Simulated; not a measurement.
# Ni2TeSn, PBE with spin-orbit coupling: a self-consistent calculation at fixed positions

Program: an electronic-structure code (development build), plane waves with its own PAW datasets. The cell is a known structure type with other elements put in, then strained and with its atoms displaced. It was generated, and needn't be a real material.

## Input

Lengths are in Å, energies in eV and positions fractional. Keys for the starting density, mixing and convergence are left out.

```yaml
crystal:
  lattice:
    - [-0.048512, 3.362036, 3.235979]
    - [3.344013, -0.068628, 3.256096]
    - [3.336335, 3.374474, -0.06095]
  atoms:
    - { symbol: Ni, position: [0.251428, 0.194683, 0.28156] }
    - { symbol: Ni, position: [0.816119, 0.708759, 0.749993] }
    - { symbol: Te, position: [0.508508, 0.472235, 0.566333] }
    - { symbol: Sn, position: [0.048819, 0.012636, 0.952342] }
kpoints:
  mp_grid: { grid: [5, 5, 5], shift: [0.0, 0.0, 0.5] }
magnetization:
  noncollinear: true
  spin_orbit: true
scf:
  occupations: { method: gaussian, width: 0.0156 }
hamiltonian:
  pseudopotentials: { kind: paw_fr }
  xc: pbe
basis:
  ecutwfc: 420
```

## Result

- Free energy: -24688.1180 eV per cell, -6172.0295 eV per atom (its zero depends on the PAW datasets)
- Energy extrapolated to zero smearing: -24688.1179 eV per cell
- Valence electrons: 66
- k-points at the start of the run: 63
- Spin: spinor wavefunctions, with every site's spin moment under 0.01 μB

Electrons near each atom are the smooth valence density's integral over a sphere (radii in Å: Ni 1.38, Te 1.40, Sn 1.40). The spheres may overlap, only waves up to 11 Å⁻¹ are summed, and the values aren't ionic charges.

| Atom | Electrons |
|---|---|
| Ni 1 | 17.41 |
| Ni 2 | 17.41 |
| Te 3 | 14.06 |
| Sn 4 | 12.27 |

Long-wave Fourier components of the smooth valence density, as its integral over the cell times exp(-iG·r), in electrons:

| h k l | d, Å | Re | Im |
|---|---|---|---|
| 0 1 0 | 3.900 | -0.05 | -2.34 |
| 0 0 1 | 3.890 | -3.92 | 7.75 |
| 1 0 0 | 3.869 | 4.07 | -3.63 |
| 1 1 1 | 3.796 | -5.44 | 2.43 |
| 1 0 1 | 3.401 | -9.08 | 4.04 |
| 0 1 1 | 3.364 | -9.39 | -6.35 |
| 1 1 0 | 3.276 | -9.30 | -4.61 |
| 1 -1 0 | 2.412 | 34.4 | -15.0 |
| 0 1 -1 | 2.389 | 34.0 | 11.1 |
| 1 1 2 | 2.372 | 35.5 | -5.99 |
| 1 0 -1 | 2.362 | 34.7 | -3.60 |
| 1 2 1 | 2.332 | 35.5 | 4.86 |
| 2 1 1 | 2.331 | 34.2 | -9.71 |
| 1 -1 1 | 2.063 | 1.51 | 3.41 |

This state isn't known to be the ground state.
